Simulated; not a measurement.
# Zr2Si2Se2, a composed functional: a self-consistent calculation at fixed positions

Program: an electronic-structure code (development build), plane waves with its own PAW datasets. The cell is a known structure type with other elements put in, at an estimated volume. It was generated, and needn't be a real material.

## Input

Lengths are in Å, energies in eV and positions fractional. Keys for the starting density, mixing and convergence are left out.

```yaml
crystal:
  lattice:
    - [3.550374, 0.0, 0.0]
    - [0.0, 3.550374, 0.0]
    - [0.0, 0.0, 8.137496]
  atoms:
    - { symbol: Zr, position: [0.0, 0.5, 0.259] }
    - { symbol: Zr, position: [0.5, 0.0, 0.741] }
    - { symbol: Si, position: [0.0, 0.0, 0.0] }
    - { symbol: Si, position: [0.5, 0.5, 0.0] }
    - { symbol: Se, position: [0.0, 0.5, 0.615] }
    - { symbol: Se, position: [0.5, 0.0, 0.385] }
kpoints:
  mp_grid: { grid: [5, 5, 3], shift: [0.5, 0.5, 0.0] }
magnetization:
  spin_polarized: false
scf:
  occupations: { method: gaussian, width: 0.0833 }
  lower_state_search: "off"
hamiltonian:
  pseudopotentials: { kind: paw }
  xc:
    exchange: { pbe: { weight: 1.0, kappa: 1.147, mu: 0.27 } }
    correlation: pbesol
basis:
  ecutwfc: 420
```

## Result

- Free energy: -20771.0769 eV per cell, -3461.8462 eV per atom (its zero depends on the PAW datasets)
- Energy extrapolated to zero smearing: -20771.0728 eV per cell
- Valence electrons: 64
- k-points at the start of the run: 12
- Spin: not polarised

Electrons near each atom are the smooth valence density's integral over a sphere (radii in Å: Zr 1.40, Si 1.40, Se 1.40). The spheres may overlap, only waves up to 11 Å⁻¹ are summed, and the values aren't ionic charges.

| Atom | Electrons |
|---|---|
| Zr 1 | 10.22 |
| Zr 2 | 10.22 |
| Si 3 | 3.70 |
| Si 4 | 3.70 |
| Se 5 | 15.34 |
| Se 6 | 15.34 |

Long-wave Fourier components of the smooth valence density, as its integral over the cell times exp(-iG·r), in electrons:

| h k l | d, Å | Re | Im |
|---|---|---|---|
| 0 0 1 | 8.137 | -17.0 | 0.00 |
| 0 0 2 | 4.069 | -8.49 | 0.00 |
| 0 1 1 | 3.254 | 0.00 | -2.19 |
| 0 1 -1 | 3.254 | 0.00 | 2.19 |
| 1 0 1 | 3.254 | 0.00 | 2.19 |
| 1 0 -1 | 3.254 | 0.00 | -2.19 |
| 0 0 3 | 2.712 | 14.6 | 0.00 |
| 0 1 2 | 2.675 | 0.00 | 19.0 |
| 0 1 -2 | 2.675 | 0.00 | -19.0 |
| 1 0 2 | 2.675 | 0.00 | -19.0 |
| 1 0 -2 | 2.675 | 0.00 | 19.0 |
| 1 1 0 | 2.510 | -27.4 | 0.00 |
| 1 -1 0 | 2.510 | -27.4 | 0.00 |
| 1 1 1 | 2.399 | 15.3 | 0.00 |

This state isn't known to be the ground state.
